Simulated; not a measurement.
# Ba2Co2S4, LDA: a self-consistent calculation at fixed positions

Program: an electronic-structure code (development build), plane waves with its own PAW datasets. The cell is strained, with displaced atoms. It was generated, and needn't be a real material.

## Input

Lengths are in Å, energies in eV and positions fractional. Keys for the starting density, mixing and convergence are left out.

```yaml
crystal:
  lattice:
    - [3.290986, 3.502378, -0.009878]
    - [3.137393, -3.349999, 0.073034]
    - [-0.087661, 0.114173, -8.691629]
  atoms:
    - { symbol: Ba, position: [0.250548, 0.757139, 0.824789] }
    - { symbol: Ba, position: [0.766778, 0.233674, 0.195669] }
    - { symbol: Co, position: [0.227603, 0.729947, 0.432957] }
    - { symbol: Co, position: [0.783446, 0.245081, 0.592091] }
    - { symbol: S, position: [0.269262, 0.727028, 0.149923] }
    - { symbol: S, position: [0.749015, 0.243298, 0.879747] }
    - { symbol: S, position: [0.724051, 0.759023, 0.523596] }
    - { symbol: S, position: [0.250815, 0.278578, 0.492681] }
kpoints:
  mp_grid: { grid: [4, 4, 2], shift: [0.0, 0.0, 0.0] }
magnetization:
  spin_polarized: true
  magnetic_field: -2.61
scf:
  occupations: { method: fermi_dirac, width: 0.0707 }
hamiltonian:
  pseudopotentials: { kind: paw }
  xc: lda
basis:
  ecutwfc: 420
```

## Result

- Free energy: -25170.5850 eV per cell, -3146.3231 eV per atom (its zero depends on the PAW datasets)
- Energy extrapolated to zero smearing: -25170.5233 eV per cell
- Valence electrons: 78
- k-points at the start of the run: 20
- Spin: collinear
- Total spin moment of the cell: about -0.2 μB

Electrons near each atom are the smooth valence density's integral over a sphere (radii in Å: Ba 1.40, Co 1.39, S 1.32). The spheres may overlap, only waves up to 11 Å⁻¹ are summed, and the values aren't ionic charges. The spin moments are the program's own, from other spheres that don't overlap.

| Atom | Electrons | Spin moment, μB |
|---|---|---|
| Ba 1 | 7.35 | 0.01 |
| Ba 2 | 7.36 | -0.01 |
| Co 3 | 16.54 | 1.32 |
| Co 4 | 16.42 | -1.56 |
| S 5 | 5.27 | 0.07 |
| S 6 | 5.29 | -0.08 |
| S 7 | 5.29 | -0.02 |
| S 8 | 5.35 | 0.00 |

Long-wave Fourier components of the smooth valence density, as its integral over the cell times exp(-iG·r), in electrons:

| h k l | d, Å | Re | Im |
|---|---|---|---|
| 0 0 1 | 8.688 | -25.3 | 1.67 |
| 1 0 0 | 4.796 | 4.53 | -0.23 |
| 0 1 0 | 4.579 | -1.48 | -0.07 |
| 0 0 2 | 4.344 | 14.6 | -2.08 |
| 1 0 1 | 4.204 | -14.1 | 1.78 |
| 1 0 -1 | 4.194 | 6.48 | 0.71 |
| 0 1 -1 | 4.105 | -7.12 | -2.26 |
| 0 1 1 | 3.998 | 10.8 | 0.37 |
| 1 -1 0 | 3.422 | -34.9 | 5.99 |
| 1 0 2 | 3.224 | 23.6 | -4.13 |
| 1 0 -2 | 3.216 | -20.3 | -2.29 |
| 1 -1 1 | 3.213 | 9.43 | -3.77 |
| 1 1 0 | 3.211 | 33.1 | 1.37 |
| 0 1 -2 | 3.203 | 18.5 | 4.15 |

This state isn't known to be the ground state.
